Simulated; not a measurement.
# In2Sb4Br2S8, a composed functional: a self-consistent calculation at fixed positions

Program: an electronic-structure code (development build), plane waves with its own PAW datasets. The cell is a crystal's, with a point defect. It was generated, and needn't be a real material.

## Input

Lengths are in Å, energies in eV and positions fractional. Keys for the starting density, mixing and convergence are left out.

```yaml
crystal:
  lattice:
    - [0.027823, 3.692034, 0.017832]
    - [9.588139, -1.773431, 0.159437]
    - [-4.355792, 1.767303, -10.28716]
  atoms:
    - { symbol: In, position: [0.351956, 0.105358, 0.431093] }
    - { symbol: In, position: [0.673397, 0.892651, 0.562597] }
    - { symbol: Sb, position: [0.029656, 0.314767, 0.218477] }
    - { symbol: Br, position: [0.968061, 0.691562, 0.78766] }
    - { symbol: Sb, position: [0.715993, 0.317198, 0.907776] }
    - { symbol: Sb, position: [0.312033, 0.694465, 0.092289] }
    - { symbol: S, position: [0.220485, 0.076636, 0.650857] }
    - { symbol: S, position: [0.794166, 0.917176, 0.345518] }
    - { symbol: S, position: [0.331208, 0.510871, 0.871339] }
    - { symbol: S, position: [0.681776, 0.490067, 0.128202] }
    - { symbol: S, position: [0.096667, 0.178967, 0.980423] }
    - { symbol: S, position: [0.905687, 0.82341, 0.025795] }
    - { symbol: S, position: [0.446753, 0.133593, 0.214993] }
    - { symbol: S, position: [0.542514, 0.85626, 0.786053] }
    - { symbol: Br, position: [0.896186, 0.326187, 0.535992] }
    - { symbol: Sb, position: [0.100483, 0.674559, 0.466672] }
kpoints:
  mp_grid: { grid: [5, 2, 2], shift: [0.5, 0.5, 0.0] }
magnetization:
  spin_polarized: false
scf:
  occupations: { method: gaussian, width: 0.0398 }
  lower_state_search: "off"
hamiltonian:
  pseudopotentials: { kind: paw }
  xc: { exchange: r2scan, correlation: pbesol }
basis:
  ecutwfc: 500
```

## Result

- Free energy: -50141.6880 eV per cell, -3133.8555 eV per atom (its zero depends on the PAW datasets)
- Energy extrapolated to zero smearing: -50141.6831 eV per cell
- Valence electrons: 148
- k-points at the start of the run: 10
- Spin: not polarised

Electrons near each atom are the smooth valence density's integral over a sphere (radii in Å: In 1.40, Sb 1.40, Br 1.40, S 1.32). The spheres may overlap, only waves up to 11 Å⁻¹ are summed, and the values aren't ionic charges.

| Atom | Electrons |
|---|---|
| In 1 | 11.50 |
| In 2 | 11.73 |
| Sb 3 | 13.01 |
| Br 4 | 6.05 |
| Sb 5 | 13.05 |
| Sb 6 | 13.09 |
| S 7 | 5.46 |
| S 8 | 5.48 |
| S 9 | 5.41 |
| S 10 | 5.49 |
| S 11 | 5.43 |
| S 12 | 5.39 |
| S 13 | 5.41 |
| S 14 | 5.18 |
| Br 15 | 6.17 |
| Sb 16 | 13.08 |

Long-wave Fourier components of the smooth valence density, as its integral over the cell times exp(-iG·r), in electrons:

| h k l | d, Å | Re | Im |
|---|---|---|---|
| 0 0 1 | 10.218 | 0.15 | -9.82 |
| 0 1 0 | 8.773 | 1.97 | 0.77 |
| 0 1 -1 | 8.607 | -16.0 | -10.3 |
| 0 1 1 | 5.621 | -30.2 | -4.80 |
| 0 1 -2 | 5.491 | -9.31 | 12.9 |
| 0 0 2 | 5.109 | 20.9 | 0.40 |
| 0 2 -1 | 4.800 | -4.75 | 1.69 |
| 0 2 0 | 4.386 | -25.5 | 1.12 |
| 0 2 -2 | 4.303 | -9.35 | -9.72 |
| 0 1 2 | 3.795 | 13.4 | 10.4 |
| 0 1 -3 | 3.727 | -17.1 | -1.24 |
| 1 0 0 | 3.623 | 7.26 | -3.77 |
| 1 -1 1 | 3.597 | 6.47 | 7.45 |
| 0 2 1 | 3.542 | -18.8 | 11.4 |

This state isn't known to be the ground state.
